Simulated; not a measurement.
# Bi2Cm2, a composed functional: a self-consistent calculation at fixed positions

Program: an electronic-structure code (development build), plane waves with its own PAW datasets. The cell is strained, with displaced atoms. It was generated, and needn't be a real material.

## Input

Lengths are in Å, energies in eV and positions fractional. Keys for the starting density, mixing and convergence are left out.

```yaml
crystal:
  lattice:
    - [-3.158007, 0.002416, 3.136369]
    - [3.248814, -0.033792, 3.227176]
    - [-0.036208, 6.207297, -0.031377]
  atoms:
    - { symbol: Bi, position: [0.01658, 0.02887, 0.927268], spin: 0.0 }
    - { symbol: Bi, position: [0.468842, 0.481445, 0.492279], spin: 0.0 }
    - { symbol: Cm, position: [0.914329, 0.000381, 0.53485], spin: 7.0 }
    - { symbol: Cm, position: [0.541315, 0.627433, 0.018281], spin: 7.0 }
kpoints:
  mp_grid: { grid: [4, 4, 3], shift: [0, 0, 0] }
magnetization:
  spin_polarized: true
scf:
  occupations: { method: fermi_dirac }
hamiltonian:
  pseudopotentials: { kind: paw }
  xc: { preset: r2scan0, exx: 0.123 }
basis:
  ecutwfc: 500
```

## Result

- Free energy: -57213.0708 eV per cell, -14303.2677 eV per atom (its zero depends on the PAW datasets)
- Energy extrapolated to zero smearing: -57213.0702 eV per cell
- Valence electrons: 66
- k-points at the start of the run: 26
- Spin: collinear
- Total spin moment of the cell: about 14.0 μB

Electrons near each atom are the smooth valence density's integral over a sphere (radii in Å: Bi 1.40, Cm 1.40). The spheres may overlap, only waves up to 11 Å⁻¹ are summed, and the values aren't ionic charges. The spin moments are the program's own, from other spheres that don't overlap.

| Atom | Electrons | Spin moment, μB |
|---|---|---|
| Bi 1 | 13.38 | -0.05 |
| Bi 2 | 13.15 | -0.10 |
| Cm 3 | 15.53 | 6.53 |
| Cm 4 | 15.31 | 6.83 |

Long-wave Fourier components of the smooth valence density, as its integral over the cell times exp(-iG·r), in electrons:

| h k l | d, Å | Re | Im |
|---|---|---|---|
| 0 0 1 | 6.207 | -1.10 | 6.58 |
| 0 1 0 | 4.579 | 3.93 | 6.10 |
| 1 0 0 | 4.451 | -1.19 | 6.70 |
| 0 1 -1 | 3.712 | -2.45 | -0.37 |
| 0 1 1 | 3.658 | 0.81 | 15.8 |
| 1 0 1 | 3.619 | -2.94 | 6.21 |
| 1 0 -1 | 3.615 | -1.71 | -9.83 |
| 1 -1 0 | 3.202 | 34.5 | 11.8 |
| 1 1 0 | 3.181 | 29.8 | -3.42 |
| 0 0 2 | 3.103 | 31.6 | 0.94 |
| 1 -1 1 | 2.859 | -1.32 | 3.79 |
| 1 1 -1 | 2.842 | -2.99 | -20.4 |
| 1 -1 -1 | 2.833 | 0.12 | -3.72 |
| 1 1 1 | 2.820 | -4.68 | -12.3 |

This state isn't known to be the ground state. An open f shell has many self-consistent states, and a run often ends in a higher one.
